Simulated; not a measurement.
# Zn4K2, PBE: a self-consistent calculation at fixed positions

Program: an electronic-structure code (development build), plane waves with its own PAW datasets. The cell is disordered. It was generated, and needn't be a real material.

## Input

Lengths are in Å, energies in eV and positions fractional. Keys for the starting density, mixing and convergence are left out.

```yaml
crystal:
  lattice:
    - [5.464388, 0.574769, 0.32851]
    - [0.008135, 5.385115, 0.107409]
    - [-0.209323, 1.039951, 4.89469]
  atoms:
    - { symbol: Zn, position: [0.244357, 0.099108, 0.41857] }
    - { symbol: Zn, position: [0.591664, 0.640678, 0.048779] }
    - { symbol: Zn, position: [0.541669, 0.120991, 0.932648] }
    - { symbol: Zn, position: [0.194511, 0.579538, 0.302042] }
    - { symbol: K, position: [0.024459, 0.327034, 0.873402] }
    - { symbol: K, position: [0.761568, 0.892837, 0.477842] }
kpoints:
  mp_grid: { grid: [4, 4, 4], shift: [0.0, 0.0, 0.5] }
magnetization:
  spin_polarized: false
scf:
  occupations: { method: fermi_dirac }
  lower_state_search: "off"
hamiltonian:
  pseudopotentials: { kind: paw }
  xc: pbe
basis:
  ecutwfc: 420
```

## Result

- Free energy: -16348.8631 eV per cell, -2724.8105 eV per atom (its zero depends on the PAW datasets)
- Energy extrapolated to zero smearing: -16348.8215 eV per cell
- Valence electrons: 66
- k-points at the start of the run: 32
- Spin: not polarised

Electrons near each atom are the smooth valence density's integral over a sphere (radii in Å: Zn 1.40, K 1.40). The spheres may overlap, only waves up to 11 Å⁻¹ are summed, and the values aren't ionic charges.

| Atom | Electrons |
|---|---|
| Zn 1 | 11.13 |
| Zn 2 | 11.15 |
| Zn 3 | 11.13 |
| Zn 4 | 11.15 |
| K 5 | 7.96 |
| K 6 | 7.96 |

Long-wave Fourier components of the smooth valence density, as its integral over the cell times exp(-iG·r), in electrons:

| h k l | d, Å | Re | Im |
|---|---|---|---|
| 1 0 0 | 5.472 | -7.51 | -5.98 |
| 0 1 0 | 5.219 | 2.49 | -2.05 |
| 0 0 1 | 4.877 | 4.94 | -9.74 |
| 0 1 1 | 4.045 | 0.68 | 3.01 |
| 1 1 0 | 3.983 | -15.0 | 0.28 |
| 1 0 1 | 3.668 | -24.1 | 11.1 |
| 1 0 -1 | 3.615 | -2.48 | 12.0 |
| 1 -1 0 | 3.599 | 1.46 | 6.90 |
| 1 1 1 | 3.403 | 4.08 | -8.46 |
| 0 1 -1 | 3.221 | -18.9 | -8.25 |
| 1 -1 -1 | 3.120 | -7.77 | 6.21 |
| 1 1 -1 | 2.842 | -1.11 | -2.06 |
| 2 0 0 | 2.736 | -4.10 | -17.7 |
| 1 -1 1 | 2.714 | -4.05 | -1.06 |

This state isn't known to be the ground state.
